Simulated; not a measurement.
# Hf, a composed functional: a self-consistent calculation at fixed positions

Program: an electronic-structure code (development build), plane waves with its own PAW datasets. The cell is a known structure type with other elements put in, then strained and with its atoms displaced. It was generated, and needn't be a real material.

## Input

Lengths are in Å, energies in eV and positions fractional. Keys for the starting density, mixing and convergence are left out.

```yaml
crystal:
  lattice:
    - [-1.79104, 1.782656, 1.85985]
    - [1.821235, -1.698744, 1.806134]
    - [1.791522, 1.699226, -1.775939]
  atoms:
    - { symbol: Hf, position: [0.934267, 0.99418, 0.948563] }
kpoints:
  mp_grid: { grid: [7, 7, 7], shift: [0.0, 0.0, 0.0] }
magnetization:
  spin_polarized: false
scf:
  occupations: { method: fermi_dirac }
  lower_state_search: "off"
hamiltonian:
  pseudopotentials: { kind: paw }
  xc: { exchange: r2scan, correlation: pbe }
basis:
  ecutwfc: 500
```

## Result

- Free energy: -15730.6503 eV per cell, -15730.6503 eV per atom (its zero depends on the PAW datasets)
- Energy extrapolated to zero smearing: -15730.6225 eV per cell
- Valence electrons: 26
- k-points at the start of the run: 172
- Spin: not polarised

Electrons near each atom are the smooth valence density's integral over a sphere (radii in Å: Hf 1.40). The spheres may overlap, only waves up to 11 Å⁻¹ are summed, and the values aren't ionic charges.

| Atom | Electrons |
|---|---|
| Hf 1 | 23.90 |

Long-wave Fourier components of the smooth valence density, as its integral over the cell times exp(-iG·r), in electrons:

| h k l | d, Å | Re | Im |
|---|---|---|---|
| 0 1 0 | 2.594 | 15.5 | 0.57 |
| 1 0 0 | 2.584 | 14.2 | 6.23 |
| 1 0 -1 | 2.551 | 15.3 | 1.38 |
| 1 -1 0 | 2.506 | 14.1 | 5.56 |
| 0 0 1 | 2.506 | 14.3 | 4.80 |
| 0 1 -1 | 2.465 | 14.3 | -4.22 |
| 1 1 -1 | 1.831 | 10.9 | 1.38 |
| 1 -1 -1 | 1.806 | 10.8 | 0.57 |
| 1 -1 1 | 1.740 | 7.83 | 6.59 |
| 1 1 0 | 1.511 | 7.21 | 3.48 |
| 2 0 -1 | 1.495 | 6.86 | 3.77 |
| 0 1 1 | 1.488 | 7.26 | 2.73 |
| 2 -1 -1 | 1.472 | 6.77 | 3.41 |
| 1 0 1 | 1.467 | 5.58 | 5.06 |

This state isn't known to be the ground state.
